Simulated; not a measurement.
# Ge2BaAl2, PBEsol with spin-orbit coupling: a self-consistent calculation at fixed positions

Program: an electronic-structure code (development build), plane waves with its own PAW datasets. The cell matches entry 1532740 of the Crystallography Open Database, at 0.996 times its volume per atom.

## Input

Lengths are in Å, energies in eV and positions fractional. Keys for the starting density, mixing and convergence are left out.

```yaml
crystal:
  lattice:
    - [0.0, 4.179263, 0.0]
    - [4.179263, 0.0, 0.0]
    - [2.089632, 2.089632, -6.71733]
  atoms:
    - { symbol: Ge, position: [0.36237, 0.36237, 0.27526] }
    - { symbol: Ge, position: [0.63763, 0.63763, 0.72474] }
    - { symbol: Ba, position: [0.0, 0.0, 0.0] }
    - { symbol: Al, position: [0.75, 0.25, 0.5] }
    - { symbol: Al, position: [0.25, 0.75, 0.5] }
kpoints:
  mp_grid: { grid: [5, 5, 3], shift: [0.5, 0.5, 0.0] }
magnetization:
  noncollinear: true
  spin_orbit: true
scf:
  occupations: { method: fermi_dirac }
hamiltonian:
  pseudopotentials: { kind: paw_fr }
  xc: pbesol
basis:
  ecutwfc: 420
```

## Result

- Free energy: -15425.6793 eV per cell, -3085.1359 eV per atom (its zero depends on the PAW datasets)
- Energy extrapolated to zero smearing: -15425.6569 eV per cell
- Valence electrons: 44
- k-points at the start of the run: 24
- Spin: spinor wavefunctions, with every site's spin moment under 0.01 μB

Electrons near each atom are the smooth valence density's integral over a sphere (radii in Å: Ge 1.40, Ba 1.40, Al 1.40). The spheres may overlap, only waves up to 11 Å⁻¹ are summed, and the values aren't ionic charges.

| Atom | Electrons |
|---|---|
| Ge 1 | 13.13 |
| Ge 2 | 13.13 |
| Ba 3 | 7.35 |
| Al 4 | 2.22 |
| Al 5 | 2.22 |

Long-wave Fourier components of the smooth valence density, as its integral over the cell times exp(-iG·r), in electrons:

| h k l | d, Å | Re | Im |
|---|---|---|---|
| 0 0 1 | 6.717 | -0.65 | 0.00 |
| 0 1 0 | 3.991 | -9.42 | 0.00 |
| 0 1 1 | 3.991 | -9.41 | 0.00 |
| 1 0 0 | 3.991 | -9.42 | 0.00 |
| 1 0 1 | 3.991 | -9.41 | 0.00 |
| 0 0 2 | 3.359 | -14.1 | 0.00 |
| 0 1 2 | 3.055 | 20.3 | 0.00 |
| 0 1 -1 | 3.055 | 20.3 | 0.00 |
| 1 0 2 | 3.055 | 20.3 | 0.00 |
| 1 0 -1 | 3.055 | 20.3 | 0.00 |
| 1 1 1 | 2.955 | 21.7 | 0.00 |
| 1 -1 0 | 2.955 | 21.7 | 0.00 |
| 1 1 0 | 2.705 | 0.41 | 0.00 |
| 1 1 2 | 2.705 | 0.41 | 0.00 |

This state isn't known to be the ground state.
